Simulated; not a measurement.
# F2Sr, PBE: a self-consistent calculation at fixed positions

Program: an electronic-structure code (development build), plane waves with its own PAW datasets. The cell is a crystal's, with a point defect. It was generated, and needn't be a real material.

## Input

Lengths are in Å, energies in eV and positions fractional. Keys for the starting density, mixing and convergence are left out.

```yaml
crystal:
  lattice:
    - [-0.012912, 2.870594, 2.859478]
    - [2.852603, 0.006023, 2.840544]
    - [2.856472, 2.855529, 0.002154]
  atoms:
    - { symbol: F, position: [0.971262, 0.01415, 0.025841] }
    - { symbol: F, position: [0.253396, 0.223534, 0.249631] }
    - { symbol: Sr, position: [0.749653, 0.768106, 0.738622] }
kpoints:
  mp_grid: { grid: [5, 6, 6], shift: [0.5, 0.5, 0.0] }
magnetization:
  spin_polarized: false
scf:
  occupations: { method: fermi_dirac }
  lower_state_search: "off"
hamiltonian:
  pseudopotentials: { kind: paw }
  xc: pbe
basis:
  ecutwfc: 420
```

## Result

- Free energy: -5165.8997 eV per cell, -1721.9666 eV per atom (its zero depends on the PAW datasets)
- Energy extrapolated to zero smearing: -5165.8997 eV per cell
- Valence electrons: 24
- k-points at the start of the run: 90
- Spin: not polarised

Electrons near each atom are the smooth valence density's integral over a sphere (radii in Å: F 0.96, Sr 1.40). The spheres may overlap, only waves up to 11 Å⁻¹ are summed, and the values aren't ionic charges.

| Atom | Electrons |
|---|---|
| F 1 | 6.75 |
| F 2 | 6.69 |
| Sr 3 | 8.02 |

Long-wave Fourier components of the smooth valence density, as its integral over the cell times exp(-iG·r), in electrons:

| h k l | d, Å | Re | Im |
|---|---|---|---|
| 1 0 0 | 3.317 | 5.69 | 0.41 |
| 1 1 1 | 3.297 | 4.82 | 0.20 |
| 0 0 1 | 3.293 | 5.47 | -1.63 |
| 0 1 0 | 3.287 | 7.43 | -1.14 |
| 0 1 1 | 2.861 | -4.55 | -2.06 |
| 1 0 1 | 2.860 | -4.45 | -0.12 |
| 1 1 0 | 2.849 | -4.37 | 0.20 |
| 2 1 1 | 2.026 | 10.4 | 0.87 |
| 1 -1 0 | 2.026 | 10.3 | 0.61 |
| 1 0 -1 | 2.025 | 10.2 | 1.11 |
| 1 1 2 | 2.019 | 10.3 | -0.27 |
| 1 2 1 | 2.013 | 10.1 | 0.24 |
| 0 1 -1 | 2.011 | 10.3 | 0.52 |
| 2 0 1 | 1.730 | 3.51 | 2.46 |

This state isn't known to be the ground state.
